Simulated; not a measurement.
# Yb2Cs2Se6Zn2, r2SCAN: a self-consistent calculation at fixed positions

Program: an electronic-structure code (development build), plane waves with its own PAW datasets. The cell is a slab in vacuum. It was generated, and needn't be a real material.

## Input

Lengths are in Å, energies in eV and positions fractional. Keys for the starting density, mixing and convergence are left out.

```yaml
crystal:
  lattice:
    - [8.189368, 0.0, 0.0]
    - [0.968033, -3.985644, 0.0]
    - [0.0, 0.0, 22.379559]
  atoms:
    - { symbol: Yb, position: [0.994314, 0.991691, 0.17243] }
    - { symbol: Yb, position: [0.994782, 0.996617, 0.42325] }
    - { symbol: Cs, position: [0.529262, 0.716153, 0.045694] }
    - { symbol: Cs, position: [0.491636, 0.217559, 0.291704] }
    - { symbol: Se, position: [0.22861, 0.391053, 0.138442] }
    - { symbol: Se, position: [0.769873, 0.573579, 0.392986] }
    - { symbol: Se, position: [0.751676, 0.614513, 0.193525] }
    - { symbol: Se, position: [0.256427, 0.349719, 0.443031] }
    - { symbol: Se, position: [0.899992, 0.043679, 0.054597] }
    - { symbol: Se, position: [0.080883, 0.944005, 0.285301] }
    - { symbol: Zn, position: [0.064241, 0.454623, 0.046729] }
    - { symbol: Zn, position: [0.925543, 0.542894, 0.295683] }
kpoints:
  mp_grid: { grid: [3, 5, 1], shift: [0.5, 0.5, 0.0] }
magnetization:
  spin_polarized: false
scf:
  occupations: { method: fermi_dirac }
  lower_state_search: standard
hamiltonian:
  pseudopotentials: { kind: paw }
  xc: r2scan
basis:
  ecutwfc: 500
```

## Result

- Free energy: -78518.0083 eV per cell, -6543.1674 eV per atom (its zero depends on the PAW datasets)
- Energy extrapolated to zero smearing: -78517.7884 eV per cell
- Valence electrons: 186
- k-points at the start of the run: 8
- Spin: not polarised

Electrons near each atom are the smooth valence density's integral over a sphere (radii in Å: Yb 1.40, Cs 1.40, Se 1.40, Zn 1.40). The spheres may overlap, only waves up to 11 Å⁻¹ are summed, and the values aren't ionic charges.

| Atom | Electrons |
|---|---|
| Yb 1 | 22.04 |
| Yb 2 | 21.90 |
| Cs 3 | 6.70 |
| Cs 4 | 6.67 |
| Se 5 | 15.09 |
| Se 6 | 15.08 |
| Se 7 | 15.07 |
| Se 8 | 14.85 |
| Se 9 | 15.14 |
| Se 10 | 15.23 |
| Zn 11 | 11.22 |
| Zn 12 | 11.32 |

Long-wave Fourier components of the smooth valence density, as its integral over the cell times exp(-iG·r), in electrons:

| h k l | d, Å | Re | Im |
|---|---|---|---|
| 0 0 1 | 22.380 | 4.04 | -121 |
| 0 0 2 | 11.190 | -1.37 | -4.04 |
| 1 0 0 | 7.958 | 79.0 | 4.68 |
| 1 0 1 | 7.498 | 9.28 | -49.0 |
| 1 0 -1 | 7.498 | -5.10 | 56.3 |
| 0 0 3 | 7.460 | -9.23 | -49.5 |
| 1 0 2 | 6.485 | -7.26 | -12.6 |
| 1 0 -2 | 6.485 | 2.74 | -7.04 |
| 0 0 4 | 5.595 | -11.5 | 22.7 |
| 1 0 3 | 5.442 | -11.1 | -8.10 |
| 1 0 -3 | 5.442 | 0.71 | 34.8 |
| 1 0 4 | 4.577 | -4.67 | 9.22 |
| 1 0 -4 | 4.577 | -6.57 | -12.5 |
| 0 0 5 | 4.476 | 24.8 | -29.9 |

This state isn't known to be the ground state.
